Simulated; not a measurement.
# Bi4O4I4, r2SCAN: a self-consistent calculation at fixed positions

Program: an electronic-structure code (development build), plane waves with its own PAW datasets. The cell is strained, with displaced atoms. It was generated, and needn't be a real material.

## Input

Lengths are in Å, energies in eV and positions fractional. Keys for the starting density, mixing and convergence are left out.

```yaml
crystal:
  lattice:
    - [8.125352, -0.084864, 0.080096]
    - [-0.042432, 3.844098, -0.019633]
    - [4.153957, -0.087181, 9.039396]
  atoms:
    - { symbol: Bi, position: [0.439452, 0.491401, 0.125878] }
    - { symbol: Bi, position: [0.933163, 0.482272, 0.124082] }
    - { symbol: Bi, position: [0.325285, 0.96397, 0.870145] }
    - { symbol: Bi, position: [0.801629, 0.007795, 0.868134] }
    - { symbol: O, position: [0.007392, 0.975413, 0.985168] }
    - { symbol: O, position: [0.481192, 0.022786, 0.003309] }
    - { symbol: O, position: [0.247931, 0.500628, 0.007667] }
    - { symbol: O, position: [0.758966, 0.530932, 0.981538] }
    - { symbol: I, position: [0.172787, 0.490515, 0.664783] }
    - { symbol: I, position: [0.677643, 0.472552, 0.667634] }
    - { symbol: I, position: [0.090902, 0.975899, 0.334981] }
    - { symbol: I, position: [0.602081, 0.989818, 0.324211] }
kpoints:
  mp_grid: { grid: [3, 5, 2], shift: [0.0, 0.0, 0.0] }
magnetization:
  spin_polarized: false
scf:
  occupations: { method: cold, width: 0.0351 }
  lower_state_search: "off"
hamiltonian:
  pseudopotentials: { kind: paw }
  xc: r2scan
basis:
  ecutwfc: 500
```

## Result

- Free energy: -82031.5399 eV per cell, -6835.9617 eV per atom (its zero depends on the PAW datasets)
- Energy extrapolated to zero smearing: -82031.5399 eV per cell
- Valence electrons: 152
- k-points at the start of the run: 16
- Spin: not polarised

Electrons near each atom are the smooth valence density's integral over a sphere (radii in Å: Bi 1.40, O 0.95, I 1.40). The spheres may overlap, only waves up to 11 Å⁻¹ are summed, and the values aren't ionic charges.

| Atom | Electrons |
|---|---|
| Bi 1 | 12.71 |
| Bi 2 | 12.63 |
| Bi 3 | 12.71 |
| Bi 4 | 12.72 |
| O 5 | 5.69 |
| O 6 | 5.79 |
| O 7 | 5.73 |
| O 8 | 5.75 |
| I 9 | 15.13 |
| I 10 | 15.15 |
| I 11 | 15.13 |
| I 12 | 15.14 |

Long-wave Fourier components of the smooth valence density, as its integral over the cell times exp(-iG·r), in electrons:

| h k l | d, Å | Re | Im |
|---|---|---|---|
| 0 0 1 | 8.998 | 29.8 | 1.14 |
| 1 0 1 | 7.459 | -2.77 | -0.15 |
| 1 0 0 | 7.349 | -0.44 | 1.30 |
| 1 0 2 | 4.872 | -0.58 | -2.22 |
| 1 0 -1 | 4.780 | -1.43 | 0.02 |
| 0 0 2 | 4.499 | -8.11 | 0.64 |
| 2 0 1 | 4.061 | 0.22 | 1.95 |
| 0 1 0 | 3.843 | -0.16 | 0.97 |
| 2 0 2 | 3.730 | 5.67 | 14.9 |
| 2 0 0 | 3.675 | -5.74 | -13.3 |
| 0 1 -1 | 3.547 | -2.18 | 15.0 |
| 0 1 1 | 3.522 | 2.03 | -12.6 |
| 1 -1 1 | 3.450 | -1.02 | -3.03 |
| 1 -1 0 | 3.427 | -4.30 | -1.00 |

This state isn't known to be the ground state.
